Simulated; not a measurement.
# OK, r2SCAN: a self-consistent calculation at fixed positions

Program: an electronic-structure code (development build), plane waves with its own PAW datasets. The system is an isolated atom, molecule or cluster in a periodic box.

## Input

Lengths are in Å, energies in eV and positions fractional. Keys for the starting density, mixing and convergence are left out.

```yaml
crystal:
  lattice:
    - [9.471346, 0.0, 0.0]
    - [0.0, 10.801804, 0.0]
    - [0.0, 0.0, 13.005247]
  atoms:
    - { symbol: O, position: [0.062734, 0.556834, 0.758979] }
    - { symbol: K, position: [0.025224, 0.783853, 0.842302] }
kpoints:
  mp_grid: { grid: [1, 1, 1], shift: [0.0, 0.0, 0.0] }
magnetization:
  spin_polarized: false
scf:
  occupations: { method: gaussian, width: 0.0178 }
  lower_state_search: "off"
hamiltonian:
  pseudopotentials: { kind: paw }
  xc: r2scan
basis:
  ecutwfc: 500
```

## Result

- Free energy: -2106.4852 eV per cell, -1053.2426 eV per atom (its zero depends on the PAW datasets)
- Energy extrapolated to zero smearing: -2106.4768 eV per cell
- Valence electrons: 15
- k-points at the start of the run: 1
- Spin: not polarised

Electrons near each atom are the smooth valence density's integral over a sphere (radii in Å: O 0.95, K 1.40). The spheres may overlap, only waves up to 11 Å⁻¹ are summed, and the values aren't ionic charges.

| Atom | Electrons |
|---|---|
| O 1 | 5.30 |
| K 2 | 7.79 |

Long-wave Fourier components of the smooth valence density, as its integral over the cell times exp(-iG·r), in electrons:

| h k l | d, Å | Re | Im |
|---|---|---|---|
| 0 0 1 | 13.005 | 4.74 | 13.3 |
| 0 1 0 | 10.802 | -4.51 | 9.99 |
| 1 0 0 | 9.471 | 13.7 | -3.72 |
| 0 1 1 | 8.309 | -7.97 | -0.42 |
| 0 1 -1 | 8.309 | 9.05 | 8.87 |
| 1 0 1 | 7.656 | 7.87 | 11.3 |
| 1 0 -1 | 7.656 | 1.01 | -12.9 |
| 1 1 0 | 7.122 | -1.85 | 11.3 |
| 1 -1 0 | 7.122 | -5.86 | -7.26 |
| 0 0 2 | 6.503 | -9.05 | 7.46 |
| 1 1 1 | 6.246 | -8.66 | 1.73 |
| 1 1 -1 | 6.246 | 11.1 | 6.20 |
| 1 -1 1 | 6.246 | 5.75 | -9.75 |
| 1 -1 -1 | 6.246 | -6.02 | 1.79 |

This state isn't known to be the ground state.
